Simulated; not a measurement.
# Ag2I2PbO3Mn, r2SCAN: a self-consistent calculation at fixed positions

Program: an electronic-structure code (development build), plane waves with its own PAW datasets. The cell is a stack of two films. It was generated, and needn't be a real material.

## Input

Lengths are in Å, energies in eV and positions fractional. Keys for the starting density, mixing and convergence are left out.

```yaml
crystal:
  lattice:
    - [4.417073, -0.013965, -0.096343]
    - [0.014017, -4.309069, 0.046462]
    - [-0.256495, -0.12323, 12.018832]
  atoms:
    - { symbol: Ag, position: [0.21994, 0.883667, 0.239049] }
    - { symbol: Ag, position: [0.733238, 0.394489, 0.55367] }
    - { symbol: I, position: [0.724173, 0.892921, 0.077053] }
    - { symbol: I, position: [0.231291, 0.379562, 0.398598] }
    - { symbol: Pb, position: [0.293171, 0.365864, 0.925667] }
    - { symbol: O, position: [0.793188, 0.403369, 0.758476] }
    - { symbol: O, position: [0.794012, 0.887957, 0.909124] }
    - { symbol: O, position: [0.293932, 0.883265, 0.759305] }
    - { symbol: Mn, position: [0.78597, 0.892207, 0.75718] }
kpoints:
  mp_grid: { grid: [4, 4, 2], shift: [0.5, 0.0, 0.5] }
magnetization:
  spin_polarized: true
scf:
  occupations: { method: fermi_dirac, width: 0.092 }
hamiltonian:
  pseudopotentials: { kind: paw }
  xc: r2scan
basis:
  ecutwfc: 500
```

## Result

- Free energy: -47790.4271 eV per cell, -5310.0475 eV per atom (its zero depends on the PAW datasets)
- Energy extrapolated to zero smearing: -47790.3942 eV per cell
- Valence electrons: 119
- k-points at the start of the run: 16
- Spin: collinear
- Total spin moment of the cell: about 3.5 μB

Electrons near each atom are the smooth valence density's integral over a sphere (radii in Å: Ag 1.40, I 1.40, Pb 1.40, O 0.95, Mn 1.40). The spheres may overlap, only waves up to 11 Å⁻¹ are summed, and the values aren't ionic charges. The spin moments are the program's own, from other spheres that don't overlap.

| Atom | Electrons | Spin moment, μB |
|---|---|---|
| Ag 1 | 17.92 | -0.01 |
| Ag 2 | 17.84 | 0.00 |
| I 3 | 15.16 | -0.01 |
| I 4 | 15.09 | -0.01 |
| Pb 5 | 11.66 | 0.01 |
| O 6 | 5.50 | -0.10 |
| O 7 | 5.69 | -0.13 |
| O 8 | 5.46 | -0.18 |
| Mn 9 | 14.31 | 3.23 |

Long-wave Fourier components of the smooth valence density, as its integral over the cell times exp(-iG·r), in electrons:

| h k l | d, Å | Re | Im |
|---|---|---|---|
| 0 0 1 | 12.008 | 3.32 | 5.96 |
| 0 0 2 | 6.004 | -6.53 | 5.91 |
| 1 0 0 | 4.414 | 2.14 | 7.28 |
| 0 1 0 | 4.308 | 6.41 | 4.08 |
| 1 0 -1 | 4.202 | 29.3 | 3.50 |
| 1 0 1 | 4.086 | -33.5 | 1.36 |
| 0 1 1 | 4.083 | 31.0 | 13.9 |
| 0 1 -1 | 4.028 | 20.9 | 26.1 |
| 0 0 3 | 4.003 | -7.91 | -4.45 |
| 1 0 -2 | 3.632 | -36.7 | 11.0 |
| 0 1 2 | 3.536 | -15.6 | -34.4 |
| 1 0 2 | 3.485 | 20.4 | 16.7 |
| 0 1 -2 | 3.466 | -36.7 | -13.9 |
| 1 1 0 | 3.094 | -3.25 | 7.83 |

This state isn't known to be the ground state.
